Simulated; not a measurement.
# Ba2O6NaOs, r2SCAN: a self-consistent calculation at fixed positions

Program: an electronic-structure code (development build), plane waves with its own PAW datasets. The cell is strained, with displaced atoms. It was generated, and needn't be a real material.

## Input

Lengths are in Å, energies in eV and positions fractional. Keys for the starting density, mixing and convergence are left out.

```yaml
crystal:
  lattice:
    - [0.058086, 4.193444, 4.163202]
    - [4.226055, 0.017923, 4.203365]
    - [4.245946, 4.253498, -0.001968]
  atoms:
    - { symbol: Ba, position: [0.260792, 0.242781, 0.245315] }
    - { symbol: Ba, position: [0.738988, 0.757153, 0.749525] }
    - { symbol: O, position: [0.759105, 0.243031, 0.235353] }
    - { symbol: O, position: [0.224117, 0.772522, 0.220831] }
    - { symbol: O, position: [0.229225, 0.75283, 0.773414] }
    - { symbol: O, position: [0.783083, 0.214989, 0.782897] }
    - { symbol: O, position: [0.226147, 0.22854, 0.758406] }
    - { symbol: O, position: [0.780911, 0.773929, 0.233148] }
    - { symbol: Na, position: [0.503125, 0.487241, 0.493894] }
    - { symbol: Os, position: [0.998165, 0.01429, 0.990859] }
kpoints:
  mp_grid: { grid: [4, 4, 4], shift: [0.0, 0.0, 0.0] }
magnetization:
  spin_polarized: false
scf:
  occupations: { method: tetrahedron }
  lower_state_search: "off"
hamiltonian:
  pseudopotentials: { kind: paw }
  xc: r2scan
basis:
  ecutwfc: 500
```

## Result

- Free energy: -28232.4545 eV per cell, -2823.2455 eV per atom (its zero depends on the PAW datasets)
- Valence electrons: 81
- k-points at the start of the run: 36
- Spin: not polarised

Electrons near each atom are the smooth valence density's integral over a sphere (radii in Å: Ba 1.40, O 0.95, Na 1.40, Os 1.40). The spheres may overlap, only waves up to 11 Å⁻¹ are summed, and the values aren't ionic charges.

| Atom | Electrons |
|---|---|
| Ba 1 | 7.32 |
| Ba 2 | 7.32 |
| O 3 | 5.66 |
| O 4 | 5.69 |
| O 5 | 5.64 |
| O 6 | 5.78 |
| O 7 | 5.73 |
| O 8 | 5.69 |
| Na 9 | 8.62 |
| Os 10 | 15.95 |

Long-wave Fourier components of the smooth valence density, as the integral over the cell of the density times exp(-iG·r), in electrons:

| h k l | d, Å | Re | Im |
|---|---|---|---|
| 0 0 1 | 4.883 | 8.92 | 0.28 |
| 1 1 1 | 4.880 | 9.97 | -1.01 |
| 0 1 0 | 4.853 | 8.83 | -1.52 |
| 1 0 0 | 4.791 | 8.43 | 0.20 |
| 1 0 1 | 4.214 | 19.3 | 1.21 |
| 0 1 1 | 4.206 | 18.4 | 0.98 |
| 1 1 0 | 4.184 | 19.0 | 0.56 |
| 1 1 2 | 3.005 | 13.9 | 1.78 |
| 0 1 -1 | 2.984 | 13.9 | -0.87 |
| 1 2 1 | 2.980 | 13.5 | 0.52 |
| 2 1 1 | 2.954 | 14.3 | 1.45 |
| 1 0 -1 | 2.953 | 13.3 | -1.12 |
| 1 -1 0 | 2.950 | 13.4 | 0.39 |
| 1 0 2 | 2.557 | -2.01 | 0.78 |

This state isn't known to be the ground state.
